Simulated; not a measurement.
# Cu2P2S2, PBEsol +U: a self-consistent calculation at fixed positions

Program: an electronic-structure code (development build), plane waves with its own PAW datasets. The cell is a known structure type with other elements put in, at an estimated volume. It was generated, and needn't be a real material.

## Input

Lengths are in Å, energies in eV and positions fractional. Keys for the starting density, mixing and convergence are left out.

```yaml
crystal:
  lattice:
    - [4.606565, 0.0, 0.0]
    - [0.0, 5.536576, 0.0]
    - [-0.011771, 0.0, 3.371144]
  atoms:
    - { symbol: Cu, position: [0.24824, 0.0, 0.2448], spin: 1, spin_axis: [0.54151, -0.37867, -0.75058] }
    - { symbol: Cu, position: [0.75176, 0.5, 0.7552], spin: 1, spin_axis: [0.38194, -0.07356, 0.92125] }
    - { symbol: P, position: [0.04766, 0.37149, 0.25547] }
    - { symbol: P, position: [0.95234, 0.87149, 0.74453] }
    - { symbol: S, position: [0.44104, 0.62236, 0.24239] }
    - { symbol: S, position: [0.55896, 0.12236, 0.75761] }
kpoints:
  mp_grid: { grid: [4, 3, 5], shift: [0.5, 0.0, 0.0] }
magnetization:
  noncollinear: true
  spin_orbit: false
scf:
  occupations: { method: methfessel_paxton, width: 0.0175 }
hamiltonian:
  pseudopotentials: { kind: paw }
  xc: pbesol
  hubbard:
    projectors: all-electron-ortho-atomic
    sites: [{ species: Cu, l: d, u: 2.18, j: 0.59 }]
basis:
  ecutwfc: 420
```

## Result

- Free energy: -16426.7888 eV per cell, -2737.7981 eV per atom (its zero depends on the PAW datasets)
- Energy extrapolated to zero smearing: -16426.7888 eV per cell
- Valence electrons: 60
- k-points at the start of the run: 60
- Spin: spinor wavefunctions
- Total spin moment of the cell: about (0.1, -0.1, 0.0) μB

Electrons near each atom are the smooth valence density's integral over a sphere (radii in Å: Cu 1.40, P 1.39, S 1.32). The spheres may overlap, only waves up to 11 Å⁻¹ are summed, and the values aren't ionic charges. The spin moments are the program's own, under a smooth weight round each atom that overlaps its neighbours', so an atom can show some of a neighbour's spin and they needn't add up to the total.

| Atom | Electrons | Spin moment (x, y, z), μB |
|---|---|---|
| Cu 1 | 19.29 | 0.02, -0.01, 0.00 |
| Cu 2 | 19.29 | 0.02, -0.01, 0.00 |
| P 3 | 4.61 | 0.02, -0.01, 0.00 |
| P 4 | 4.61 | 0.02, -0.01, 0.00 |
| S 5 | 5.46 | 0.01, -0.01, 0.00 |
| S 6 | 5.46 | 0.01, -0.01, 0.00 |

Eigenvalues of the Hubbard occupation matrices (spin and orbital together):

- Cu 1 3d: 0.91 0.92 0.92 0.93 0.98 0.98 0.98 0.98 0.99 0.99
- Cu 2 3d: 0.91 0.92 0.92 0.93 0.98 0.98 0.98 0.98 0.99 0.99

Long-wave Fourier components of the smooth valence density, as its integral over the cell times exp(-iG·r), in electrons:

| h k l | d, Å | Re | Im |
|---|---|---|---|
| 1 0 0 | 4.606 | -1.33 | 0.00 |
| 1 1 0 | 3.541 | 0.67 | -28.5 |
| 1 -1 0 | 3.541 | -0.67 | -28.5 |
| 0 0 1 | 3.371 | 1.15 | 0.00 |
| 0 1 1 | 2.879 | 1.06 | -23.0 |
| 0 1 -1 | 2.879 | -1.06 | 23.0 |
| 0 2 0 | 2.768 | 28.0 | -1.69 |
| 1 0 -1 | 2.725 | 29.8 | 0.00 |
| 1 0 1 | 2.716 | -30.2 | 0.00 |
| 1 1 -1 | 2.445 | 3.47 | 0.49 |
| 1 -1 -1 | 2.445 | -3.47 | 0.49 |
| 1 1 1 | 2.438 | -3.32 | -2.13 |
| 1 -1 1 | 2.438 | 3.32 | -2.13 |
| 1 2 0 | 2.373 | 0.16 | 4.52 |

This state isn't known to be the ground state.
